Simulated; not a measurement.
# Rb4Cu4O4, PBE: a self-consistent calculation at fixed positions

Program: an electronic-structure code (development build), plane waves with its own PAW datasets. The cell is strained, with displaced atoms. It was generated, and needn't be a real material.

## Input

Lengths are in Å, energies in eV and positions fractional. Keys for the starting density, mixing and convergence are left out.

```yaml
crystal:
  lattice:
    - [0.013477, 0.111428, 5.718035]
    - [4.604024, -4.662022, 2.778431]
    - [4.592545, 4.66402, -2.756256]
  atoms:
    - { symbol: Rb, position: [0.251893, 0.173694, 0.215081] }
    - { symbol: Rb, position: [0.578722, 0.196749, 0.806034] }
    - { symbol: Rb, position: [0.259798, 0.812441, 0.818694] }
    - { symbol: Rb, position: [0.92616, 0.824127, 0.196814] }
    - { symbol: Cu, position: [0.918126, 0.215872, 0.507069] }
    - { symbol: Cu, position: [0.889037, 0.509816, 0.812229] }
    - { symbol: Cu, position: [0.594612, 0.776479, 0.468032] }
    - { symbol: Cu, position: [0.627893, 0.468682, 0.185515] }
    - { symbol: O, position: [0.822846, 0.163678, 0.195096] }
    - { symbol: O, position: [0.029223, 0.161589, 0.805517] }
    - { symbol: O, position: [0.738084, 0.848486, 0.794933] }
    - { symbol: O, position: [0.433881, 0.829486, 0.193028] }
kpoints:
  mp_grid: { grid: [4, 3, 3], shift: [0.0, 0.0, 0.5] }
magnetization:
  spin_polarized: false
scf:
  occupations: { method: fermi_dirac }
  lower_state_search: "off"
hamiltonian:
  pseudopotentials: { kind: paw }
  xc: pbe
basis:
  ecutwfc: 420
```

## Result

- Free energy: -41835.0333 eV per cell, -3486.2528 eV per atom (its zero depends on the PAW datasets)
- Energy extrapolated to zero smearing: -41835.0324 eV per cell
- Valence electrons: 136
- k-points at the start of the run: 19
- Spin: not polarised

Electrons near each atom are the smooth valence density's integral over a sphere (radii in Å: Rb 1.40, Cu 1.40, O 0.95). The spheres may overlap, only waves up to 11 Å⁻¹ are summed, and the values aren't ionic charges.

| Atom | Electrons |
|---|---|
| Rb 1 | 7.64 |
| Rb 2 | 7.61 |
| Rb 3 | 7.59 |
| Rb 4 | 7.62 |
| Cu 5 | 18.40 |
| Cu 6 | 18.10 |
| Cu 7 | 18.57 |
| Cu 8 | 18.25 |
| O 9 | 5.61 |
| O 10 | 5.53 |
| O 11 | 5.51 |
| O 12 | 5.60 |

Long-wave Fourier components of the smooth valence density, as the integral over the cell of the density times exp(-iG·r), in electrons:

| h k l | d, Å | Re | Im |
|---|---|---|---|
| 0 0 1 | 6.586 | -4.05 | -3.03 |
| 0 1 0 | 6.584 | -4.20 | -2.38 |
| 1 0 0 | 4.974 | 3.97 | 41.4 |
| 1 1 0 | 4.864 | 3.25 | -45.0 |
| 1 0 -1 | 4.844 | -0.44 | -31.1 |
| 1 1 -1 | 4.806 | 7.27 | 34.9 |
| 0 1 -1 | 4.716 | -12.5 | 1.50 |
| 0 1 1 | 4.598 | -11.7 | -1.42 |
| 1 0 1 | 3.444 | 0.32 | 14.0 |
| 1 -1 0 | 3.436 | -0.49 | 8.70 |
| 1 1 1 | 3.384 | -1.25 | -3.07 |
| 1 -1 -1 | 3.369 | -3.51 | -14.1 |
| 1 2 -1 | 3.331 | 3.88 | 4.07 |
| 1 2 0 | 3.329 | -1.32 | -13.4 |

This state isn't known to be the ground state.
